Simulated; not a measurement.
# O6B2Tl6, PBE: a self-consistent calculation at fixed positions

Program: an electronic-structure code (development build), plane waves with its own PAW datasets. The cell is a slab in vacuum. It was generated, and needn't be a real material.

## Input

Lengths are in Å, energies in eV and positions fractional. Keys for the starting density, mixing and convergence are left out.

```yaml
crystal:
  lattice:
    - [3.874443, 0.0, 0.0]
    - [0.013706, -9.492788, 0.0]
    - [0.0, 0.0, 22.24121068]
  atoms:
    - { symbol: O, position: [0.246865, 0.127119, 0.33966026] }
    - { symbol: O, position: [0.749984, 0.112435, 0.65388798] }
    - { symbol: O, position: [0.251995, 0.236202, 0.44079331] }
    - { symbol: O, position: [0.749941, 0.378583, 0.66033974] }
    - { symbol: O, position: [0.26073, 0.384155, 0.34795172] }
    - { symbol: O, position: [0.7593, 0.262498, 0.56027573] }
    - { symbol: B, position: [0.251287, 0.249586, 0.37725417] }
    - { symbol: B, position: [0.744452, 0.244369, 0.6257946] }
    - { symbol: Tl, position: [0.25042, 0.960467, 0.60765207] }
    - { symbol: Tl, position: [0.766134, 0.070789, 0.47783073] }
    - { symbol: Tl, position: [0.257385, 0.863581, 0.36799344] }
    - { symbol: Tl, position: [0.744302, 0.544647, 0.39129354] }
    - { symbol: Tl, position: [0.252324, 0.425166, 0.52166313] }
    - { symbol: Tl, position: [0.756699, 0.6362, 0.63303624] }
kpoints:
  mp_grid: { grid: [5, 2, 1], shift: [0.0, 0.0, 0.0] }
magnetization:
  spin_polarized: false
scf:
  occupations: { method: fermi_dirac }
hamiltonian:
  pseudopotentials: { kind: paw }
  xc: pbe
basis:
  ecutwfc: 420
efield:
  axis: 3
  dipole_correction: true
```

## Result

- Free energy: -72380.6444 eV per cell, -5170.0460 eV per atom (its zero depends on the PAW datasets)
- Energy extrapolated to zero smearing: -72380.6072 eV per cell
- Valence electrons: 120
- k-points at the start of the run: 6
- Spin: not polarised

Electrons near each atom are the smooth valence density's integral over a sphere (radii in Å: O 0.95, B 1.15, Tl 1.40). The spheres may overlap, only waves up to 11 Å⁻¹ are summed, and the values aren't ionic charges.

| Atom | Electrons |
|---|---|
| O 1 | 5.64 |
| O 2 | 5.70 |
| O 3 | 5.73 |
| O 4 | 5.60 |
| O 5 | 5.66 |
| O 6 | 5.68 |
| B 7 | 4.69 |
| B 8 | 4.45 |
| Tl 9 | 11.12 |
| Tl 10 | 11.13 |
| Tl 11 | 11.12 |
| Tl 12 | 11.12 |
| Tl 13 | 11.13 |
| Tl 14 | 11.12 |

Long-wave Fourier components of the smooth valence density, as its integral over the cell times exp(-iG·r), in electrons:

| h k l | d, Å | Re | Im |
|---|---|---|---|
| 0 0 1 | 22.241 | -90.9 | 0.06 |
| 0 0 2 | 11.121 | 25.8 | 0.12 |
| 0 1 0 | 9.493 | 0.29 | -19.9 |
| 0 1 1 | 8.731 | -0.19 | 17.0 |
| 0 1 -1 | 8.731 | -0.44 | 17.2 |
| 0 0 3 | 7.414 | 29.0 | -0.42 |
| 0 1 2 | 7.220 | 0.12 | -13.2 |
| 0 1 -2 | 7.220 | 0.56 | -10.7 |
| 0 1 3 | 5.843 | -0.04 | 13.1 |
| 0 1 -3 | 5.843 | -0.57 | 7.62 |
| 0 0 4 | 5.560 | -40.9 | 0.47 |
| 0 1 4 | 4.798 | -0.10 | -14.2 |
| 0 1 -4 | 4.798 | 0.38 | -12.6 |
| 0 2 0 | 4.746 | 13.0 | -0.43 |

This state isn't known to be the ground state.
